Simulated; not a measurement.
# ThPd2Ge2, LDA with spin-orbit coupling: a self-consistent calculation at fixed positions

Program: an electronic-structure code (development build), plane waves with its own PAW datasets. The cell matches entry 1539345 of the Crystallography Open Database, at 1.018 times its volume per atom.

## Input

Lengths are in Å, energies in eV and positions fractional. Keys for the starting density, mixing and convergence are left out.

```yaml
crystal:
  lattice:
    - [0.0, 4.319976, 0.0]
    - [4.319976, 0.0, 0.0]
    - [2.159988, 2.159988, -5.081378]
  atoms:
    - { symbol: Th, position: [0.0, 0.0, 0.0] }
    - { symbol: Pd, position: [0.75, 0.25, 0.5] }
    - { symbol: Pd, position: [0.25, 0.75, 0.5] }
    - { symbol: Ge, position: [0.375, 0.375, 0.25] }
    - { symbol: Ge, position: [0.625, 0.625, 0.75] }
kpoints:
  mp_grid: { grid: [5, 5, 4], shift: [0.5, 0.5, 0.0] }
magnetization:
  noncollinear: true
  spin_orbit: true
scf:
  occupations: { method: fermi_dirac }
hamiltonian:
  pseudopotentials: { kind: paw_fr }
  xc: lda
basis:
  ecutwfc: 420
```

## Result

- Free energy: -35071.3271 eV per cell, -7014.2654 eV per atom (its zero depends on the PAW datasets)
- Energy extrapolated to zero smearing: -35071.2950 eV per cell
- Valence electrons: 76
- k-points at the start of the run: 33
- Spin: spinor wavefunctions, with every site's spin moment under 0.01 μB

Electrons near each atom are the smooth valence density's integral over a sphere (radii in Å: Th 1.40, Pd 1.40, Ge 1.40). The spheres may overlap, only waves up to 11 Å⁻¹ are summed, and the values aren't ionic charges.

| Atom | Electrons |
|---|---|
| Th 1 | 8.44 |
| Pd 2 | 17.52 |
| Pd 3 | 17.52 |
| Ge 4 | 13.26 |
| Ge 5 | 13.26 |

Long-wave Fourier components of the smooth valence density, as its integral over the cell times exp(-iG·r), in electrons:

| h k l | d, Å | Re | Im |
|---|---|---|---|
| 0 0 1 | 5.081 | -22.9 | 0.00 |
| 0 1 0 | 3.976 | -9.73 | 0.00 |
| 0 1 1 | 3.976 | -9.73 | 0.00 |
| 1 0 0 | 3.976 | -9.73 | 0.00 |
| 1 0 1 | 3.976 | -9.73 | 0.00 |
| 1 1 1 | 3.055 | -0.25 | 0.00 |
| 1 -1 0 | 3.055 | -0.24 | 0.00 |
| 0 1 2 | 2.666 | 15.6 | 0.00 |
| 0 1 -1 | 2.666 | 15.6 | 0.00 |
| 1 0 2 | 2.666 | 15.6 | 0.00 |
| 1 0 -1 | 2.666 | 15.6 | 0.00 |
| 1 1 0 | 2.618 | 23.3 | 0.00 |
| 1 1 2 | 2.618 | 23.3 | 0.00 |
| 1 -1 1 | 2.618 | 23.3 | 0.00 |

This state isn't known to be the ground state.
